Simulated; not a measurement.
# PtGa2Li, PBE: a self-consistent calculation at fixed positions

Program: an electronic-structure code (development build), plane waves with its own PAW datasets. The cell is a known structure type with other elements put in, then strained and with its atoms displaced. It was generated, and needn't be a real material.

## Input

Lengths are in Å, energies in eV and positions fractional. Keys for the starting density, mixing and convergence are left out.

```yaml
crystal:
  lattice:
    - [0.053093, 3.022903, 2.945614]
    - [3.133761, 0.013466, 2.985241]
    - [3.081077, 3.009846, 0.06615]
  atoms:
    - { symbol: Pt, position: [0.002286, 0.977711, 0.019626] }
    - { symbol: Ga, position: [0.246641, 0.269205, 0.246717] }
    - { symbol: Ga, position: [0.747863, 0.740832, 0.755252] }
    - { symbol: Li, position: [0.492599, 0.484548, 0.511565] }
kpoints:
  mp_grid: { grid: [5, 5, 5], shift: [0.0, 0.0, 0.0] }
magnetization:
  spin_polarized: false
scf:
  occupations: { method: fermi_dirac }
  lower_state_search: "off"
hamiltonian:
  pseudopotentials: { kind: paw }
  xc: pbe
basis:
  ecutwfc: 420
```

## Result

- Free energy: -20295.9993 eV per cell, -5073.9998 eV per atom (its zero depends on the PAW datasets)
- Energy extrapolated to zero smearing: -20295.9874 eV per cell
- Valence electrons: 47
- k-points at the start of the run: 63
- Spin: not polarised

Electrons near each atom are the smooth valence density's integral over a sphere (radii in Å: Pt 1.40, Ga 1.40, Li 1.40). The spheres may overlap, only waves up to 11 Å⁻¹ are summed, and the values aren't ionic charges.

| Atom | Electrons |
|---|---|
| Pt 1 | 17.33 |
| Ga 2 | 12.29 |
| Ga 3 | 12.29 |
| Li 4 | 3.22 |

Long-wave Fourier components of the smooth valence density, as its integral over the cell times exp(-iG·r), in electrons:

| h k l | d, Å | Re | Im |
|---|---|---|---|
| 1 1 1 | 3.522 | 11.5 | -0.14 |
| 0 1 0 | 3.500 | 8.46 | 1.59 |
| 1 0 0 | 3.440 | 10.2 | -0.27 |
| 0 0 1 | 3.419 | 10.6 | -1.36 |
| 0 1 1 | 3.079 | -5.33 | 0.93 |
| 1 0 1 | 3.010 | -5.51 | -1.76 |
| 1 1 0 | 2.931 | -5.50 | 1.87 |
| 1 2 1 | 2.161 | 23.1 | 0.52 |
| 1 -1 0 | 2.152 | 23.1 | -0.46 |
| 1 1 2 | 2.152 | 23.2 | -1.25 |
| 2 1 1 | 2.109 | 22.8 | 0.05 |
| 0 1 -1 | 2.090 | 22.2 | 1.66 |
| 1 0 -1 | 2.087 | 22.5 | 1.25 |
| 1 2 2 | 1.865 | 2.51 | 0.07 |

This state isn't known to be the ground state.
